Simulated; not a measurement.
# Ge2Zn4, ωPBEh: a self-consistent calculation at fixed positions

Program: an electronic-structure code (development build), plane waves with its own PAW datasets. The cell is a known structure type with other elements put in, then strained and with its atoms displaced. It was generated, and needn't be a real material.

## Input

Lengths are in Å, energies in eV and positions fractional. Keys for the starting density, mixing and convergence are left out.

```yaml
crystal:
  lattice:
    - [0.009394, 3.61691, 3.833361]
    - [3.625742, 0.074508, 3.768248]
    - [3.781331, 3.707385, -0.081081]
  atoms:
    - { symbol: Ge, position: [0.024901, 0.086598, 0.908735] }
    - { symbol: Ge, position: [0.269142, 0.194086, 0.292336] }
    - { symbol: Zn, position: [0.625058, 0.712745, 0.57388] }
    - { symbol: Zn, position: [0.188427, 0.574793, 0.622875] }
    - { symbol: Zn, position: [0.635483, 0.63039, 0.097364] }
    - { symbol: Zn, position: [0.609965, 0.21992, 0.611275] }
kpoints:
  mp_grid: { grid: [3, 3, 2], shift: [0, 0, 0] }
magnetization:
  spin_polarized: false
scf:
  occupations: { method: fermi_dirac }
hamiltonian:
  pseudopotentials: { kind: paw }
  xc: wpbeh
basis:
  ecutwfc: 420
```

## Result

The hybrid ran on the mesh above. Its free energy and density were then corrected to a 4×4×4 mesh, by adding the change that a PBE run showed between the two meshes.

- Free energy: -21865.0680 eV per cell, -3644.1780 eV per atom (its zero depends on the PAW datasets)
- Valence electrons: 76
- k-points at the start of the run: 10
- Spin: not polarised

Electrons near each atom are the smooth valence density's integral over a sphere (radii in Å: Ge 1.40, Zn 1.40). The spheres may overlap, only waves up to 11 Å⁻¹ are summed, and the values aren't ionic charges.

| Atom | Electrons |
|---|---|
| Ge 1 | 12.72 |
| Ge 2 | 12.77 |
| Zn 3 | 11.40 |
| Zn 4 | 11.67 |
| Zn 5 | 11.25 |
| Zn 6 | 11.69 |

Long-wave Fourier components of the smooth valence density, as its integral over the cell times exp(-iG·r), in electrons:

| h k l | d, Å | Re | Im |
|---|---|---|---|
| 0 0 1 | 4.420 | -8.88 | 7.23 |
| 1 1 1 | 4.298 | -3.01 | -2.39 |
| 1 0 0 | 4.273 | -7.54 | -1.52 |
| 0 1 0 | 4.179 | -2.36 | -4.94 |
| 1 1 0 | 3.839 | -2.82 | -9.23 |
| 0 1 1 | 3.694 | 4.20 | -1.14 |
| 1 0 1 | 3.622 | 6.99 | 8.15 |
| 1 0 -1 | 2.715 | 16.3 | -2.07 |
| 1 1 2 | 2.646 | 16.5 | -4.43 |
| 0 1 -1 | 2.639 | 9.95 | 0.07 |
| 2 1 1 | 2.631 | 18.0 | -0.94 |
| 1 2 1 | 2.612 | 21.1 | 11.6 |
| 1 -1 0 | 2.530 | 18.3 | 3.25 |
| 1 1 -1 | 2.332 | 16.4 | -26.6 |

This state isn't known to be the ground state.
